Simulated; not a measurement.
# MgIr5, r2SCAN: a self-consistent calculation at fixed positions

Program: an electronic-structure code (development build), plane waves with its own PAW datasets. The system is an isolated atom, molecule or cluster in a periodic box.

## Input

Lengths are in Å, energies in eV and positions fractional. Keys for the starting density, mixing and convergence are left out.

```yaml
crystal:
  lattice:
    - [11.824255, 0.0, 0.0]
    - [0.0, 11.643363, 0.0]
    - [0.0, 0.0, 10.935778]
  atoms:
    - { symbol: Mg, position: [0.540768531, 0.54273298, 0.592236192] }
    - { symbol: Ir, position: [0.310898629, 0.482005769, 0.663842415], spin: 1 }
    - { symbol: Ir, position: [0.436803094, 0.315728765, 0.65008502], spin: 1 }
    - { symbol: Ir, position: [0.593686201, 0.316030843, 0.479003233], spin: 1 }
    - { symbol: Ir, position: [0.623955507, 0.496479308, 0.336157585], spin: 1 }
    - { symbol: Ir, position: [0.689101371, 0.684271235, 0.422108556], spin: 1 }
kpoints:
  mp_grid: { grid: [1, 1, 1], shift: [0.0, 0.0, 0.0] }
magnetization:
  spin_polarized: true
scf:
  occupations: { method: gaussian, width: 0.0316 }
hamiltonian:
  pseudopotentials: { kind: paw }
  xc: r2scan
basis:
  ecutwfc: 500
```

## Result

- Free energy: -61648.8615 eV per cell, -10274.8102 eV per atom (its zero depends on the PAW datasets)
- Energy extrapolated to zero smearing: -61648.8615 eV per cell
- Valence electrons: 95
- k-points at the start of the run: 1
- Spin: collinear
- Total spin moment of the cell: about 9.0 μB

Electrons near each atom are the smooth valence density's integral over a sphere (radii in Å: Mg 1.40, Ir 1.40). The spheres may overlap, only waves up to 11 Å⁻¹ are summed, and the values aren't ionic charges. The spin moments are the program's own, from other spheres that don't overlap.

| Atom | Electrons | Spin moment, μB |
|---|---|---|
| Mg 1 | 8.61 | -0.10 |
| Ir 2 | 15.59 | 1.52 |
| Ir 3 | 15.64 | 1.53 |
| Ir 4 | 15.57 | 1.39 |
| Ir 5 | 15.60 | 1.30 |
| Ir 6 | 15.55 | 1.30 |

Long-wave Fourier components of the smooth valence density, as its integral over the cell times exp(-iG·r), in electrons:

| h k l | d, Å | Re | Im |
|---|---|---|---|
| 1 0 0 | 11.824 | -61.9 | 16.6 |
| 0 1 0 | 11.643 | -61.6 | -14.8 |
| 0 0 1 | 10.936 | -64.8 | 8.42 |
| 1 1 0 | 8.296 | 26.2 | 12.7 |
| 1 -1 0 | 8.296 | 52.2 | -24.3 |
| 1 0 1 | 8.028 | 76.3 | -25.5 |
| 1 0 -1 | 8.028 | 9.46 | -10.5 |
| 0 1 1 | 7.971 | 55.6 | 3.16 |
| 0 1 -1 | 7.971 | 22.7 | 15.1 |
| 1 1 1 | 6.609 | -53.0 | -3.81 |
| 1 1 -1 | 6.609 | 17.4 | -7.52 |
| 1 -1 1 | 6.609 | -48.3 | 24.1 |
| 1 -1 -1 | 6.609 | -19.4 | 16.0 |
| 2 0 0 | 5.912 | 2.68 | -21.7 |

This state isn't known to be the ground state.
